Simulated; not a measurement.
# Ce2In6, PBE: a self-consistent calculation at fixed positions

Program: an electronic-structure code (development build), plane waves with its own PAW datasets. The cell matches entry 2100455 of the Crystallography Open Database, at 1.036 times its volume per atom.

## Input

Lengths are in Å, energies in eV and positions fractional. Keys for the starting density, mixing and convergence are left out.

```yaml
crystal:
  lattice:
    - [4.74558348, 0.0, 0.0]
    - [0.0, 9.49116696, 0.0]
    - [0.0, 0.0, 4.74558348]
  atoms:
    - { symbol: Ce, position: [0.0, 0.0, 0.0], spin: 1.0 }
    - { symbol: Ce, position: [0.0, 0.5, 0.0], spin: -1.0 }
    - { symbol: In, position: [0.0, 0.25, 0.5], spin: 0.0 }
    - { symbol: In, position: [0.0, 0.75, 0.5], spin: 0.0 }
    - { symbol: In, position: [0.5, 0.0, 0.5], spin: 0.0 }
    - { symbol: In, position: [0.5, 0.5, 0.5], spin: 0.0 }
    - { symbol: In, position: [0.5, 0.25, 0.0], spin: 0.0 }
    - { symbol: In, position: [0.5, 0.75, 0.0], spin: 0.0 }
kpoints:
  mp_grid: { grid: [4, 2, 4], shift: [0.5, 0.5, 0.5] }
magnetization:
  spin_polarized: true
scf:
  occupations: { method: fermi_dirac, width: 0.1398 }
hamiltonian:
  pseudopotentials: { kind: paw }
  xc: pbe
basis:
  ecutwfc: 420
```

## Result

- Free energy: -46741.9364 eV per cell, -5842.7421 eV per atom (its zero depends on the PAW datasets)
- Energy extrapolated to zero smearing: -46741.5243 eV per cell
- Valence electrons: 102
- k-points at the start of the run: 3
- Spin: collinear
- Total spin moment of the cell: about 0.0 μB

Electrons near each atom are the smooth valence density's integral over a sphere (radii in Å: Ce 1.40, In 1.40). The spheres may overlap, only waves up to 11 Å⁻¹ are summed, and the values aren't ionic charges. The spin moments are the program's own, from other spheres that don't overlap.

| Atom | Electrons | Spin moment, μB |
|---|---|---|
| Ce 1 | 9.35 | 0.73 |
| Ce 2 | 9.35 | -0.73 |
| In 3 | 11.44 | 0.00 |
| In 4 | 11.44 | 0.00 |
| In 5 | 11.44 | 0.01 |
| In 6 | 11.44 | -0.01 |
| In 7 | 11.44 | 0.00 |
| In 8 | 11.44 | 0.00 |

Long-wave Fourier components of the smooth valence density, as its integral over the cell times exp(-iG·r), in electrons:

| h k l | d, Å | Re | Im |
|---|---|---|---|
| 0 0 1 | 4.746 | -4.50 | 0.00 |
| 0 2 0 | 4.746 | -4.50 | 0.00 |
| 1 0 0 | 4.746 | -4.50 | 0.00 |
| 0 2 1 | 3.356 | -5.88 | 0.00 |
| 0 2 -1 | 3.356 | -5.88 | 0.00 |
| 1 0 1 | 3.356 | -5.87 | 0.00 |
| 1 0 -1 | 3.356 | -5.87 | 0.00 |
| 1 2 0 | 3.356 | -5.88 | 0.00 |
| 1 -2 0 | 3.356 | -5.88 | 0.00 |
| 1 2 1 | 2.740 | 49.1 | 0.00 |
| 1 2 -1 | 2.740 | 49.1 | 0.00 |
| 1 -2 1 | 2.740 | 49.1 | 0.00 |
| 1 -2 -1 | 2.740 | 49.1 | 0.00 |
| 0 0 2 | 2.373 | 41.0 | 0.00 |

This state isn't known to be the ground state. An open f shell has many self-consistent states, and a run often ends in a higher one.
